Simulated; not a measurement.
# Ir2O6Sr2, PBE +U: a self-consistent calculation at fixed positions

Program: an electronic-structure code (development build), plane waves with its own PAW datasets. The cell is a known structure type with other elements put in, at an estimated volume. It was generated, and needn't be a real material.

## Input

Lengths are in Å, energies in eV and positions fractional. Keys for the starting density, mixing and convergence are left out.

```yaml
crystal:
  lattice:
    - [3.97916338, 0.0, 0.0]
    - [0.0, 3.97916338, 0.0]
    - [0.0, 0.0, 7.95832676]
  atoms:
    - { symbol: Ir, position: [0.0, 0.0, 0.0], spin: 5.0 }
    - { symbol: Ir, position: [0.0, 0.0, 0.5], spin: 5.0 }
    - { symbol: O, position: [0.5, 0.0, 0.0] }
    - { symbol: O, position: [0.5, 0.0, 0.5] }
    - { symbol: O, position: [0.0, 0.5, 0.0] }
    - { symbol: O, position: [0.0, 0.5, 0.5] }
    - { symbol: O, position: [0.0, 0.0, 0.25] }
    - { symbol: O, position: [0.0, 0.0, 0.75] }
    - { symbol: Sr, position: [0.5, 0.5, 0.25] }
    - { symbol: Sr, position: [0.5, 0.5, 0.75] }
kpoints:
  mp_grid: { grid: [5, 5, 3], shift: [0.0, 0.0, 0.0] }
magnetization:
  spin_polarized: true
scf:
  occupations: { method: fermi_dirac }
hamiltonian:
  pseudopotentials: { kind: paw }
  xc: pbe
  hubbard:
    projectors: all-electron-ortho-atomic
    sites: [{ species: Ir, l: d, u_eff: 2.77 }]
basis:
  ecutwfc: 420
```

## Result

- Free energy: -34359.5071 eV per cell, -3435.9507 eV per atom (its zero depends on the PAW datasets)
- Energy extrapolated to zero smearing: -34359.3988 eV per cell
- Valence electrons: 90
- k-points at the start of the run: 12
- Spin: collinear
- Total spin moment of the cell: about 1.5 μB

Electrons near each atom are the smooth valence density's integral over a sphere (radii in Å: Ir 1.40, O 0.95, Sr 1.40). The spheres may overlap, only waves up to 11 Å⁻¹ are summed, and the values aren't ionic charges. The spin moments are the program's own, from other spheres that don't overlap.

| Atom | Electrons | Spin moment, μB |
|---|---|---|
| Ir 1 | 16.52 | 0.31 |
| Ir 2 | 16.52 | 0.31 |
| O 3 | 5.74 | 0.10 |
| O 4 | 5.74 | 0.10 |
| O 5 | 5.74 | 0.10 |
| O 6 | 5.74 | 0.10 |
| O 7 | 5.74 | 0.09 |
| O 8 | 5.74 | 0.09 |
| Sr 9 | 8.01 | 0.01 |
| Sr 10 | 8.01 | 0.01 |

Long-wave Fourier components of the smooth valence density, as the integral over the cell of the density times exp(-iG·r), in electrons:

| h k l | d, Å | Re | Im |
|---|---|---|---|
| 0 0 2 | 3.979 | 22.2 | 0.00 |
| 0 1 0 | 3.979 | 22.2 | 0.00 |
| 1 0 0 | 3.979 | 22.2 | 0.00 |
| 0 1 2 | 2.814 | 18.2 | 0.00 |
| 0 1 -2 | 2.814 | 18.2 | 0.00 |
| 1 0 2 | 2.814 | 18.2 | 0.00 |
| 1 0 -2 | 2.814 | 18.2 | 0.00 |
| 1 1 0 | 2.814 | 18.2 | 0.00 |
| 1 -1 0 | 2.814 | 18.2 | 0.00 |
| 1 1 2 | 2.297 | -13.4 | 0.00 |
| 1 1 -2 | 2.297 | -13.4 | 0.00 |
| 1 -1 2 | 2.297 | -13.4 | 0.00 |
| 1 -1 -2 | 2.297 | -13.4 | 0.00 |
| 0 0 4 | 1.990 | 33.6 | 0.00 |

This state isn't known to be the ground state.
